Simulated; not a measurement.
# NaBeSi3, PBE0: a self-consistent calculation at fixed positions

Program: an electronic-structure code (development build), plane waves with its own PAW datasets. The cell is a known structure type with other elements put in, at an estimated volume, with no exact symmetry. It was generated, and needn't be a real material.

## Input

Lengths are in Å, energies in eV and positions fractional. Keys for the starting density, mixing and convergence are left out.

```yaml
crystal:
  lattice:
    - [3.76649901, -0.01171281, -0.00353341]
    - [-0.01171281, 3.74445473, -0.02223103]
    - [-0.00353341, -0.02223103, 3.74413953]
  atoms:
    - { symbol: Na, position: [0.510161, 0.51115, 0.474909] }
    - { symbol: Be, position: [0.971872, 0.020097, 0.989735] }
    - { symbol: Si, position: [0.001046, 0.974558, 0.488752] }
    - { symbol: Si, position: [0.500034, 0.988742, 0.985985] }
    - { symbol: Si, position: [0.036562, 0.522425, 0.962519] }
kpoints:
  mp_grid: { grid: [3, 3, 3], shift: [0, 0, 0] }
magnetization:
  spin_polarized: false
scf:
  occupations: { method: fermi_dirac }
hamiltonian:
  pseudopotentials: { kind: paw }
  xc: pbe0
basis:
  ecutwfc: 420
```

## Result

The hybrid ran on the mesh above. Its free energy and density were then corrected to a 5×5×5 mesh, by adding the change that a PBE run showed between the two meshes.

- Free energy: -3480.3491 eV per cell, -696.0698 eV per atom (its zero depends on the PAW datasets)
- Valence electrons: 23
- k-points at the start of the run: 14
- Spin: not polarised

Electrons near each atom are the smooth valence density's integral over a sphere (radii in Å: Na 1.40, Be 1.31, Si 1.40). The spheres may overlap, only waves up to 11 Å⁻¹ are summed, and the values aren't ionic charges.

| Atom | Electrons |
|---|---|
| Na 1 | 9.07 |
| Be 2 | 4.33 |
| Si 3 | 4.11 |
| Si 4 | 4.12 |
| Si 5 | 4.13 |

Long-wave Fourier components of the smooth valence density, as its integral over the cell times exp(-iG·r), in electrons:

| h k l | d, Å | Re | Im |
|---|---|---|---|
| 1 0 0 | 3.766 | -4.40 | 0.22 |
| 0 1 0 | 3.744 | -4.36 | 1.07 |
| 0 0 1 | 3.744 | -4.31 | -0.60 |
| 1 -1 0 | 2.664 | 6.08 | 0.23 |
| 0 1 -1 | 2.663 | 6.05 | -1.33 |
| 1 0 -1 | 2.658 | 5.87 | -1.52 |
| 1 0 1 | 2.653 | 6.10 | 0.64 |
| 1 1 0 | 2.647 | 6.15 | -0.45 |
| 0 1 1 | 2.632 | 6.10 | 0.41 |
| 1 -1 1 | 2.178 | -5.87 | -0.78 |
| 1 1 -1 | 2.171 | -5.60 | 1.71 |
| 1 -1 -1 | 2.163 | -5.80 | 1.10 |
| 1 1 1 | 2.151 | -5.80 | -0.14 |
| 2 0 0 | 1.883 | 4.83 | -0.53 |

This state isn't known to be the ground state.
